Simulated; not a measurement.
# Mn2Br6Rb2, a composed functional: a self-consistent calculation at fixed positions

Program: an electronic-structure code (development build), plane waves with its own PAW datasets. The cell is strained, with displaced atoms. It was generated, and needn't be a real material.

## Input

Lengths are in Å, energies in eV and positions fractional. Keys for the starting density, mixing and convergence are left out.

```yaml
crystal:
  lattice:
    - [3.701905, 6.622098, -0.04018]
    - [-3.589315, 6.557094, -0.17162]
    - [0.110403, -0.102711, 6.529642]
  atoms:
    - { symbol: Mn, position: [0.982447, 0.07047, 0.995729] }
    - { symbol: Mn, position: [0.006407, 0.97761, 0.495792] }
    - { symbol: Br, position: [0.142522, 0.180656, 0.227052] }
    - { symbol: Br, position: [0.853252, 0.333754, 0.800821] }
    - { symbol: Br, position: [0.635297, 0.22181, 0.26517] }
    - { symbol: Br, position: [0.90676, 0.773898, 0.730084] }
    - { symbol: Br, position: [0.205881, 0.687534, 0.235263] }
    - { symbol: Br, position: [0.418101, 0.769631, 0.787187] }
    - { symbol: Rb, position: [0.311108, 0.356066, 0.771973] }
    - { symbol: Rb, position: [0.637026, 0.677588, 0.158046] }
kpoints:
  mp_grid: { grid: [3, 3, 3], shift: [0.0, 0.5, 0.5] }
magnetization:
  spin_polarized: false
scf:
  occupations: { method: methfessel_paxton, width: 0.0199 }
  lower_state_search: "off"
hamiltonian:
  pseudopotentials: { kind: paw }
  xc: { exchange: r2scan, correlation: pbe }
basis:
  ecutwfc: 500
```

## Result

- Free energy: -31122.7331 eV per cell, -3112.2733 eV per atom (its zero depends on the PAW datasets)
- Energy extrapolated to zero smearing: -31122.7333 eV per cell
- Valence electrons: 90
- k-points at the start of the run: 14
- Spin: not polarised

Electrons near each atom are the smooth valence density's integral over a sphere (radii in Å: Mn 1.40, Br 1.40, Rb 1.40). The spheres may overlap, only waves up to 11 Å⁻¹ are summed, and the values aren't ionic charges.

| Atom | Electrons |
|---|---|
| Mn 1 | 14.37 |
| Mn 2 | 13.87 |
| Br 3 | 6.20 |
| Br 4 | 6.32 |
| Br 5 | 6.09 |
| Br 6 | 6.13 |
| Br 7 | 6.15 |
| Br 8 | 6.13 |
| Rb 9 | 7.47 |
| Rb 10 | 7.52 |

Long-wave Fourier components of the smooth valence density, as its integral over the cell times exp(-iG·r), in electrons:

| h k l | d, Å | Re | Im |
|---|---|---|---|
| 1 1 0 | 6.586 | 27.6 | -6.02 |
| 0 0 1 | 6.524 | 8.30 | 0.71 |
| 1 0 0 | 6.426 | 24.2 | -1.08 |
| 0 1 0 | 6.328 | 17.9 | -2.02 |
| 1 1 -1 | 4.712 | 1.77 | -7.36 |
| 0 1 -1 | 4.651 | -3.08 | -1.79 |
| 1 0 1 | 4.614 | -1.48 | 5.17 |
| 1 1 1 | 4.562 | -4.44 | -15.6 |
| 1 0 -1 | 4.543 | -3.10 | 0.03 |
| 0 1 1 | 4.441 | -4.23 | -8.74 |
| 2 1 0 | 3.792 | 25.6 | 0.74 |
| 1 2 0 | 3.731 | 21.8 | -5.25 |
| 1 -1 0 | 3.643 | 23.7 | 6.90 |
| 1 2 -1 | 3.304 | -1.56 | -10.1 |

This state isn't known to be the ground state.
